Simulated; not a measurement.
# Sr2F2Bi2S4, r2SCAN: a self-consistent calculation at fixed positions

Program: an electronic-structure code (development build), plane waves with its own PAW datasets. The cell matches entry 4336114 of the Crystallography Open Database, at 1.032 times its volume per atom.

## Input

Lengths are in Å, energies in eV and positions fractional. Keys for the starting density, mixing and convergence are left out.

```yaml
crystal:
  lattice:
    - [4.121677, 0.0, 0.0]
    - [0.0, 4.121677, 0.0]
    - [0.0, 0.0, 13.958531]
  atoms:
    - { symbol: Sr, position: [0.25, 0.25, 0.1025] }
    - { symbol: Sr, position: [0.75, 0.75, 0.8975] }
    - { symbol: F, position: [0.75, 0.25, 0.0] }
    - { symbol: F, position: [0.25, 0.75, 0.0] }
    - { symbol: Bi, position: [0.25, 0.25, 0.6286] }
    - { symbol: Bi, position: [0.75, 0.75, 0.3714] }
    - { symbol: S, position: [0.25, 0.25, 0.379] }
    - { symbol: S, position: [0.75, 0.75, 0.621] }
    - { symbol: S, position: [0.25, 0.25, 0.811] }
    - { symbol: S, position: [0.75, 0.75, 0.189] }
kpoints:
  mp_grid: { grid: [5, 5, 2], shift: [0.0, 0.0, 0.0] }
magnetization:
  spin_polarized: false
scf:
  occupations: { method: fermi_dirac }
  lower_state_search: "off"
hamiltonian:
  pseudopotentials: { kind: paw }
  xc: r2scan
basis:
  ecutwfc: 500
```

## Result

- Free energy: -37189.1127 eV per cell, -3718.9113 eV per atom (its zero depends on the PAW datasets)
- Energy extrapolated to zero smearing: -37189.1124 eV per cell
- Valence electrons: 88
- k-points at the start of the run: 12
- Spin: not polarised

Electrons near each atom are the smooth valence density's integral over a sphere (radii in Å: Sr 1.40, F 0.96, Bi 1.40, S 1.32). The spheres may overlap, only waves up to 11 Å⁻¹ are summed, and the values aren't ionic charges.

| Atom | Electrons |
|---|---|
| Sr 1 | 8.00 |
| Sr 2 | 8.00 |
| F 3 | 6.75 |
| F 4 | 6.75 |
| Bi 5 | 12.59 |
| Bi 6 | 12.59 |
| S 7 | 5.22 |
| S 8 | 5.22 |
| S 9 | 5.33 |
| S 10 | 5.33 |

Long-wave Fourier components of the smooth valence density, as its integral over the cell times exp(-iG·r), in electrons:

| h k l | d, Å | Re | Im |
|---|---|---|---|
| 0 0 1 | 13.959 | 5.16 | 0.00 |
| 0 0 2 | 6.979 | 9.89 | 0.00 |
| 0 0 3 | 4.653 | 22.0 | 0.00 |
| 0 1 1 | 3.953 | 8.92 | 0.00 |
| 0 1 -1 | 3.953 | -8.92 | 0.00 |
| 1 0 1 | 3.953 | 8.92 | 0.00 |
| 1 0 -1 | 3.953 | -8.92 | 0.00 |
| 0 1 2 | 3.549 | -17.4 | 0.00 |
| 0 1 -2 | 3.549 | 17.4 | 0.00 |
| 1 0 2 | 3.549 | -17.4 | 0.00 |
| 1 0 -2 | 3.549 | 17.4 | 0.00 |
| 0 0 4 | 3.490 | -21.2 | 0.00 |
| 0 1 3 | 3.085 | -4.90 | 0.00 |
| 0 1 -3 | 3.085 | 4.90 | 0.00 |

This state isn't known to be the ground state.
